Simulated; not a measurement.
# S8Cu2Cd2Sm4, a composed functional: a self-consistent calculation at fixed positions

Program: an electronic-structure code (development build), plane waves with its own PAW datasets. The cell is a known structure type with other elements put in, then strained and with its atoms displaced. It was generated, and needn't be a real material.

## Input

Lengths are in Å, energies in eV and positions fractional. Keys for the starting density, mixing and convergence are left out.

```yaml
crystal:
  lattice:
    - [3.982072, -0.003077, -0.018592]
    - [1.996299, -6.613933, -0.022817]
    - [0.063798, -0.02713, -13.508145]
  atoms:
    - { symbol: S, position: [0.291391, 0.522285, 0.379138] }
    - { symbol: S, position: [0.723846, 0.539075, 0.887196] }
    - { symbol: S, position: [0.767086, 0.527042, 0.614482] }
    - { symbol: S, position: [0.27573, 0.4747, 0.083878] }
    - { symbol: S, position: [0.354907, 0.185116, 0.759462] }
    - { symbol: S, position: [0.593719, 0.837222, 0.255902] }
    - { symbol: Cu, position: [0.887221, 0.312947, 0.768895] }
    - { symbol: Cu, position: [0.163871, 0.701694, 0.240706] }
    - { symbol: Cd, position: [0.192872, 0.735789, 0.762952] }
    - { symbol: Cd, position: [0.854425, 0.202151, 0.239348] }
    - { symbol: S, position: [0.03459, 0.006037, 0.000167] }
    - { symbol: S, position: [0.0953, 0.005241, 0.50062] }
    - { symbol: Sm, position: [0.390112, 0.289182, 0.928237] }
    - { symbol: Sm, position: [0.581268, 0.733024, 0.447006] }
    - { symbol: Sm, position: [0.633947, 0.693164, 0.047397] }
    - { symbol: Sm, position: [0.373294, 0.297718, 0.565247] }
kpoints:
  mp_grid: { grid: [5, 3, 2], shift: [0.5, 0.0, 0.5] }
magnetization:
  spin_polarized: false
scf:
  occupations: { method: fermi_dirac }
  lower_state_search: "off"
hamiltonian:
  pseudopotentials: { kind: paw }
  xc: { exchange: rpbe, correlation: lda }
basis:
  ecutwfc: 420
```

## Result

- Free energy: -70638.9668 eV per cell, -4414.9354 eV per atom (its zero depends on the PAW datasets)
- Energy extrapolated to zero smearing: -70638.1074 eV per cell
- Valence electrons: 190
- k-points at the start of the run: 15
- Spin: not polarised

Electrons near each atom are the smooth valence density's integral over a sphere (radii in Å: S 1.32, Cu 1.40, Cd 1.40, Sm 1.40). The spheres may overlap, only waves up to 11 Å⁻¹ are summed, and the values aren't ionic charges.

| Atom | Electrons |
|---|---|
| S 1 | 5.67 |
| S 2 | 5.76 |
| S 3 | 5.59 |
| S 4 | 5.70 |
| S 5 | 6.19 |
| S 6 | 5.56 |
| Cu 7 | 19.43 |
| Cu 8 | 18.89 |
| Cd 9 | 18.57 |
| Cd 10 | 18.53 |
| S 11 | 5.38 |
| S 12 | 5.53 |
| Sm 13 | 14.05 |
| Sm 14 | 14.08 |
| Sm 15 | 14.00 |
| Sm 16 | 13.81 |

Long-wave Fourier components of the smooth valence density, as its integral over the cell times exp(-iG·r), in electrons:

| h k l | d, Å | Re | Im |
|---|---|---|---|
| 0 0 1 | 13.508 | 7.09 | 3.83 |
| 0 0 2 | 6.754 | -26.5 | 5.78 |
| 0 1 0 | 6.612 | -27.1 | 2.72 |
| 0 1 1 | 5.948 | 20.4 | -13.1 |
| 0 1 -1 | 5.929 | -28.1 | 7.93 |
| 0 1 2 | 4.734 | -0.64 | 2.00 |
| 0 1 -2 | 4.715 | 1.22 | 2.30 |
| 0 0 3 | 4.503 | -13.7 | 4.17 |
| 1 1 0 | 3.814 | 25.0 | -6.24 |
| 1 0 0 | 3.811 | 2.89 | -10.6 |
| 0 1 3 | 3.729 | 26.8 | 10.5 |
| 0 1 -3 | 3.715 | -29.6 | -1.49 |
| 1 1 1 | 3.681 | 10.6 | -7.97 |
| 1 0 1 | 3.675 | 12.5 | 4.10 |

This state isn't known to be the ground state.
